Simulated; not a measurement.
# Fe2SnGa, r2SCAN: a self-consistent calculation at fixed positions

Program: an electronic-structure code (development build), plane waves with its own PAW datasets. The cell is a known structure type with other elements put in, then strained and with its atoms displaced. It was generated, and needn't be a real material.

## Input

Lengths are in Å, energies in eV and positions fractional. Keys for the starting density, mixing and convergence are left out.

```yaml
crystal:
  lattice:
    - [-0.000475, 3.082159, 3.08308]
    - [3.082611, -0.000142, 3.082747]
    - [3.08089, 3.080105, 0.001579]
  atoms:
    - { symbol: Fe, position: [0.218922, 0.275708, 0.292409] }
    - { symbol: Fe, position: [0.680999, 0.763091, 0.699968] }
    - { symbol: Sn, position: [0.977902, 0.004229, 0.006028] }
    - { symbol: Ga, position: [0.512199, 0.510462, 0.489857] }
kpoints:
  mp_grid: { grid: [5, 5, 5], shift: [0.0, 0.0, 0.5] }
magnetization:
  spin_polarized: false
scf:
  occupations: { method: fermi_dirac }
  lower_state_search: "off"
hamiltonian:
  pseudopotentials: { kind: paw }
  xc: r2scan
basis:
  ecutwfc: 500
```

## Result

- Free energy: -18798.1994 eV per cell, -4699.5498 eV per atom (its zero depends on the PAW datasets)
- Energy extrapolated to zero smearing: -18798.1336 eV per cell
- Valence electrons: 59
- k-points at the start of the run: 63
- Spin: not polarised

Electrons near each atom are the smooth valence density's integral over a sphere (radii in Å: Fe 1.40, Sn 1.40, Ga 1.40). The spheres may overlap, only waves up to 11 Å⁻¹ are summed, and the values aren't ionic charges.

| Atom | Electrons |
|---|---|
| Fe 1 | 15.82 |
| Fe 2 | 15.94 |
| Sn 3 | 12.56 |
| Ga 4 | 12.34 |

Long-wave Fourier components of the smooth valence density, as its integral over the cell times exp(-iG·r), in electrons:

| h k l | d, Å | Re | Im |
|---|---|---|---|
| 1 0 0 | 3.560 | -3.51 | 1.12 |
| 0 1 0 | 3.559 | -1.57 | 0.53 |
| 1 1 1 | 3.559 | 10.2 | 3.84 |
| 0 0 1 | 3.557 | -7.84 | -1.15 |
| 1 1 0 | 3.082 | -5.21 | -4.83 |
| 0 1 1 | 3.082 | -4.43 | 1.60 |
| 1 0 1 | 3.081 | -2.65 | -6.45 |
| 1 -1 0 | 2.180 | 29.6 | 8.55 |
| 1 2 1 | 2.180 | 29.1 | 0.73 |
| 2 1 1 | 2.180 | 26.1 | 7.84 |
| 1 0 -1 | 2.179 | 30.2 | 5.11 |
| 0 1 -1 | 2.178 | 30.5 | -3.45 |
| 1 1 2 | 2.178 | 26.1 | 3.28 |
| 0 2 1 | 1.859 | 3.71 | -1.22 |

This state isn't known to be the ground state.
